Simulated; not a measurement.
# B2Na2P4K4, PBE: a self-consistent calculation at fixed positions

Program: an electronic-structure code (development build), plane waves with its own PAW datasets. The cell matches entry 8103457 of the Crystallography Open Database, at 0.979 times its volume per atom.

## Input

Lengths are in Å, energies in eV and positions fractional. Keys for the starting density, mixing and convergence are left out.

```yaml
crystal:
  lattice:
    - [0.0, 4.96748, 0.0]
    - [6.235984, -2.48374, 0.0]
    - [-0.063316, 2.48374, -10.297461]
  atoms:
    - { symbol: B, position: [0.5, 0.0, 0.0] }
    - { symbol: Na, position: [0.29713, 0.46063, 0.86637] }
    - { symbol: Na, position: [0.70287, 0.53937, 0.13363] }
    - { symbol: P, position: [0.46684, 0.30779, 0.37411] }
    - { symbol: P, position: [0.53316, 0.69221, 0.62589] }
    - { symbol: K, position: [0.01732, 0.8547, 0.82006] }
    - { symbol: K, position: [0.98268, 0.1453, 0.17994] }
    - { symbol: B, position: [0.5, 0.5, 0.5] }
    - { symbol: P, position: [0.33593, 0.76023, 0.08837] }
    - { symbol: P, position: [0.66407, 0.23977, 0.91163] }
    - { symbol: K, position: [0.17723, 0.7629, 0.40844] }
    - { symbol: K, position: [0.82277, 0.2371, 0.59156] }
kpoints:
  mp_grid: { grid: [4, 3, 2], shift: [0.0, 0.5, 0.0] }
magnetization:
  spin_polarized: false
scf:
  occupations: { method: methfessel_paxton, width: 0.011 }
  lower_state_search: "off"
hamiltonian:
  pseudopotentials: { kind: paw }
  xc: pbe
basis:
  ecutwfc: 420
```

## Result

- Free energy: -12463.4085 eV per cell, -1038.6174 eV per atom (its zero depends on the PAW datasets)
- Energy extrapolated to zero smearing: -12463.4085 eV per cell
- Valence electrons: 80
- k-points at the start of the run: 14
- Spin: not polarised

Electrons near each atom are the smooth valence density's integral over a sphere (radii in Å: B 1.15, Na 1.40, P 1.39, K 1.40). The spheres may overlap, only waves up to 11 Å⁻¹ are summed, and the values aren't ionic charges.

| Atom | Electrons |
|---|---|
| B 1 | 3.11 |
| Na 2 | 8.31 |
| Na 3 | 8.31 |
| P 4 | 4.73 |
| P 5 | 4.73 |
| K 6 | 7.83 |
| K 7 | 7.83 |
| B 8 | 3.12 |
| P 9 | 4.75 |
| P 10 | 4.75 |
| K 11 | 7.84 |
| K 12 | 7.84 |

Long-wave Fourier components of the smooth valence density, as the integral over the cell of the density times exp(-iG·r), in electrons:

| h k l | d, Å | Re | Im |
|---|---|---|---|
| 0 0 1 | 10.297 | 5.94 | 0.00 |
| 0 1 0 | 6.236 | -7.83 | 0.00 |
| 0 1 -1 | 5.349 | 0.32 | 0.00 |
| 0 1 1 | 5.320 | -1.14 | 0.00 |
| 0 0 2 | 5.149 | 3.01 | 0.00 |
| 1 -1 1 | 4.505 | 0.25 | 0.00 |
| 1 0 0 | 4.505 | 0.25 | 0.00 |
| 1 0 1 | 4.501 | 0.96 | 0.00 |
| 1 -1 0 | 4.501 | 0.96 | 0.00 |
| 0 1 -2 | 3.982 | 1.69 | 0.00 |
| 0 1 2 | 3.958 | -7.03 | 0.00 |
| 1 0 -1 | 3.834 | -2.96 | 0.00 |
| 1 -1 2 | 3.834 | -2.96 | 0.00 |
| 1 0 2 | 3.826 | 11.8 | 0.00 |

This state isn't known to be the ground state.
